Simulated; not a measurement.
# V2Cl2O2, PBE +U: a self-consistent calculation at fixed positions

Program: an electronic-structure code (development build), plane waves with its own PAW datasets. The cell is strained, with displaced atoms. It was generated, and needn't be a real material.

## Input

Lengths are in Å, energies in eV and positions fractional. Keys for the starting density, mixing and convergence are left out.

```yaml
crystal:
  lattice:
    - [3.771875, -0.055516, 0.011848]
    - [-0.048466, 3.300938, -0.023814]
    - [0.024792, -0.057082, 8.012276]
  atoms:
    - { symbol: V, position: [0.026103, 0.479448, 0.126371] }
    - { symbol: V, position: [0.487294, 0.980292, 0.894362] }
    - { symbol: Cl, position: [0.9803, 0.047292, 0.32737] }
    - { symbol: Cl, position: [0.471966, 0.511051, 0.688614] }
    - { symbol: O, position: [0.989099, 0.008111, 0.937091] }
    - { symbol: O, position: [0.526161, 0.475255, 0.055372] }
kpoints:
  mp_grid: { grid: [5, 6, 3], shift: [0.5, 0.0, 0.5] }
magnetization:
  spin_polarized: true
scf:
  occupations: { method: fermi_dirac }
hamiltonian:
  pseudopotentials: { kind: paw }
  xc: pbe
  hubbard: { projectors: atomic, sites: [{ species: V, l: d, u_eff: 5.74 }] }
basis:
  ecutwfc: 420
```

## Result

- Free energy: -9114.9561 eV per cell, -1519.1594 eV per atom (its zero depends on the PAW datasets)
- Energy extrapolated to zero smearing: -9114.9558 eV per cell
- Valence electrons: 52
- k-points at the start of the run: 46
- Spin: collinear
- Total spin moment of the cell: about 4.0 μB

Electrons near each atom are the smooth valence density's integral over a sphere (radii in Å: V 1.40, Cl 1.28, O 0.95). The spheres may overlap, only waves up to 11 Å⁻¹ are summed, and the values aren't ionic charges. The spin moments are the program's own, from other spheres that don't overlap.

| Atom | Electrons | Spin moment, μB |
|---|---|---|
| V 1 | 12.49 | 1.60 |
| V 2 | 12.73 | 1.52 |
| Cl 3 | 6.34 | -0.04 |
| Cl 4 | 6.33 | -0.03 |
| O 5 | 5.78 | -0.06 |
| O 6 | 5.80 | -0.07 |

Long-wave Fourier components of the smooth valence density, as its integral over the cell times exp(-iG·r), in electrons:

| h k l | d, Å | Re | Im |
|---|---|---|---|
| 0 0 1 | 8.011 | 23.2 | -0.57 |
| 0 0 2 | 4.006 | 3.62 | 0.67 |
| 1 0 0 | 3.771 | 0.00 | -1.35 |
| 1 0 1 | 3.419 | -0.57 | -16.2 |
| 1 0 -1 | 3.404 | -1.90 | 15.1 |
| 0 1 0 | 3.300 | -0.11 | -1.94 |
| 0 1 -1 | 3.066 | 3.19 | -8.18 |
| 0 1 1 | 3.036 | -2.27 | 7.31 |
| 1 0 2 | 2.754 | -2.89 | -4.17 |
| 1 0 -2 | 2.737 | -0.74 | 5.72 |
| 0 0 3 | 2.671 | 0.59 | 1.14 |
| 0 1 -2 | 2.565 | 3.37 | -23.7 |
| 0 1 2 | 2.529 | 0.83 | 23.2 |
| 1 -1 0 | 2.520 | -1.46 | 3.36 |

This state isn't known to be the ground state.
